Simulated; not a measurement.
# Ag2K4F8, PBE: a self-consistent calculation at fixed positions

Program: an electronic-structure code (development build), plane waves with its own PAW datasets. The cell matches entry 7200988 of the Crystallography Open Database, at 1.006 times its volume per atom.

## Input

Lengths are in Å, energies in eV and positions fractional. Keys for the starting density, mixing and convergence are left out.

```yaml
crystal:
  lattice:
    - [6.194856, 0.0, 0.0]
    - [3.097428, -6.329135, 0.0]
    - [0.0, 0.0, -6.449384]
  atoms:
    - { symbol: Ag, position: [0.5, 0.0, 0.5] }
    - { symbol: Ag, position: [0.0, 0.0, 0.0] }
    - { symbol: K, position: [0.14307, 0.71386, 0.481] }
    - { symbol: K, position: [0.35693, 0.28614, 0.981] }
    - { symbol: K, position: [0.85693, 0.28614, 0.519] }
    - { symbol: K, position: [0.64307, 0.71386, 0.019] }
    - { symbol: F, position: [0.6611, 0.6778, 0.4301] }
    - { symbol: F, position: [0.8389, 0.3222, 0.9301] }
    - { symbol: F, position: [0.3389, 0.3222, 0.5699] }
    - { symbol: F, position: [0.1611, 0.6778, 0.0699] }
    - { symbol: F, position: [0.2782, 0.9436, 0.75] }
    - { symbol: F, position: [0.2218, 0.0564, 0.25] }
    - { symbol: F, position: [0.7218, 0.0564, 0.25] }
    - { symbol: F, position: [0.7782, 0.9436, 0.75] }
kpoints:
  mp_grid: { grid: [3, 3, 3], shift: [0.0, 0.0, 0.0] }
magnetization:
  spin_polarized: false
scf:
  occupations: { method: fermi_dirac }
  lower_state_search: "off"
hamiltonian:
  pseudopotentials: { kind: paw }
  xc: pbe
basis:
  ecutwfc: 420
```

## Result

- Free energy: -27806.1134 eV per cell, -1986.1510 eV per atom (its zero depends on the PAW datasets)
- Energy extrapolated to zero smearing: -27806.0162 eV per cell
- Valence electrons: 130
- k-points at the start of the run: 8
- Spin: not polarised

Electrons near each atom are the smooth valence density's integral over a sphere (radii in Å: Ag 1.40, K 1.40, F 0.96). The spheres may overlap, only waves up to 11 Å⁻¹ are summed, and the values aren't ionic charges.

| Atom | Electrons |
|---|---|
| Ag 1 | 17.99 |
| Ag 2 | 17.99 |
| K 3 | 7.84 |
| K 4 | 7.84 |
| K 5 | 7.84 |
| K 6 | 7.84 |
| F 7 | 6.67 |
| F 8 | 6.67 |
| F 9 | 6.67 |
| F 10 | 6.67 |
| F 11 | 6.66 |
| F 12 | 6.66 |
| F 13 | 6.66 |
| F 14 | 6.66 |

Long-wave Fourier components of the smooth valence density, as its integral over the cell times exp(-iG·r), in electrons:

| h k l | d, Å | Re | Im |
|---|---|---|---|
| 0 1 0 | 6.329 | 40.7 | 0.00 |
| 0 1 1 | 4.517 | 4.03 | 0.00 |
| 0 1 -1 | 4.517 | -4.03 | 0.00 |
| 1 0 1 | 4.213 | 26.3 | 0.00 |
| 1 0 -1 | 4.213 | 26.3 | 0.00 |
| 1 1 1 | 4.213 | 26.3 | 0.00 |
| 1 1 -1 | 4.213 | 26.3 | 0.00 |
| 0 0 2 | 3.225 | 39.0 | 0.00 |
| 0 2 0 | 3.165 | 10.1 | 0.00 |
| 2 1 0 | 3.097 | 46.5 | 0.00 |
| 1 2 1 | 3.068 | 23.9 | 0.00 |
| 1 2 -1 | 3.068 | 23.9 | 0.00 |
| 1 -1 1 | 3.068 | 23.9 | 0.00 |
| 1 -1 -1 | 3.068 | 23.9 | 0.00 |

This state isn't known to be the ground state.
